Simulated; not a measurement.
# Pt2Cl8, PBE: a self-consistent calculation at fixed positions

Program: an electronic-structure code (development build), plane waves with its own PAW datasets. The cell is a known structure type with other elements put in, then strained and with its atoms displaced. It was generated, and needn't be a real material.

## Input

Lengths are in Å, energies in eV and positions fractional. Keys for the starting density, mixing and convergence are left out.

```yaml
crystal:
  lattice:
    - [-0.039818, 6.030288, 3.736698]
    - [0.10421, -6.146559, 3.92568]
    - [6.308677, -0.016252, -3.777134]
  atoms:
    - { symbol: Pt, position: [0.995449, 0.99868, 0.992257] }
    - { symbol: Pt, position: [0.74676, 0.244966, 0.500818] }
    - { symbol: Cl, position: [0.286636, 0.007104, 0.318009] }
    - { symbol: Cl, position: [0.691822, 0.965623, 0.687993] }
    - { symbol: Cl, position: [0.704254, 0.938662, 0.181853] }
    - { symbol: Cl, position: [0.756287, 0.530078, 0.821412] }
    - { symbol: Cl, position: [0.774881, 0.497169, 0.332191] }
    - { symbol: Cl, position: [0.169645, 0.452181, 0.675251] }
    - { symbol: Cl, position: [0.199934, 0.408499, 0.18466] }
    - { symbol: Cl, position: [0.244314, 0.027638, 0.824557] }
kpoints:
  mp_grid: { grid: [3, 3, 3], shift: [0.0, 0.0, 0.0] }
magnetization:
  spin_polarized: false
scf:
  occupations: { method: fermi_dirac }
  lower_state_search: "off"
hamiltonian:
  pseudopotentials: { kind: paw }
  xc: pbe
basis:
  ecutwfc: 420
```

## Result

- Free energy: -33683.0007 eV per cell, -3368.3001 eV per atom (its zero depends on the PAW datasets)
- Energy extrapolated to zero smearing: -33682.8807 eV per cell
- Valence electrons: 92
- k-points at the start of the run: 14
- Spin: not polarised

Electrons near each atom are the smooth valence density's integral over a sphere (radii in Å: Pt 1.40, Cl 1.28). The spheres may overlap, only waves up to 11 Å⁻¹ are summed, and the values aren't ionic charges.

| Atom | Electrons |
|---|---|
| Pt 1 | 16.52 |
| Pt 2 | 16.50 |
| Cl 3 | 6.03 |
| Cl 4 | 6.05 |
| Cl 5 | 6.02 |
| Cl 6 | 6.00 |
| Cl 7 | 6.03 |
| Cl 8 | 6.05 |
| Cl 9 | 6.03 |
| Cl 10 | 6.06 |

Long-wave Fourier components of the smooth valence density, as its integral over the cell times exp(-iG·r), in electrons:

| h k l | d, Å | Re | Im |
|---|---|---|---|
| 0 0 1 | 6.339 | -0.26 | 0.86 |
| 1 -1 0 | 6.085 | 0.01 | 0.43 |
| 0 1 0 | 5.900 | 16.3 | -17.1 |
| 0 1 -1 | 5.773 | 17.0 | 15.0 |
| 1 0 0 | 5.713 | 15.9 | 16.0 |
| 1 0 -1 | 5.706 | 16.0 | -17.1 |
| 1 -1 -1 | 4.441 | 30.4 | -0.44 |
| 1 -1 1 | 4.340 | 30.2 | 0.74 |
| 1 1 -1 | 3.829 | 0.32 | -1.81 |
| 0 1 1 | 3.598 | 12.1 | 12.7 |
| 1 0 1 | 3.528 | 11.6 | -10.4 |
| 1 0 -2 | 3.523 | 12.0 | 11.6 |
| 1 -2 0 | 3.517 | 10.7 | -10.9 |
| 0 1 -2 | 3.512 | 12.0 | -12.1 |

This state isn't known to be the ground state.
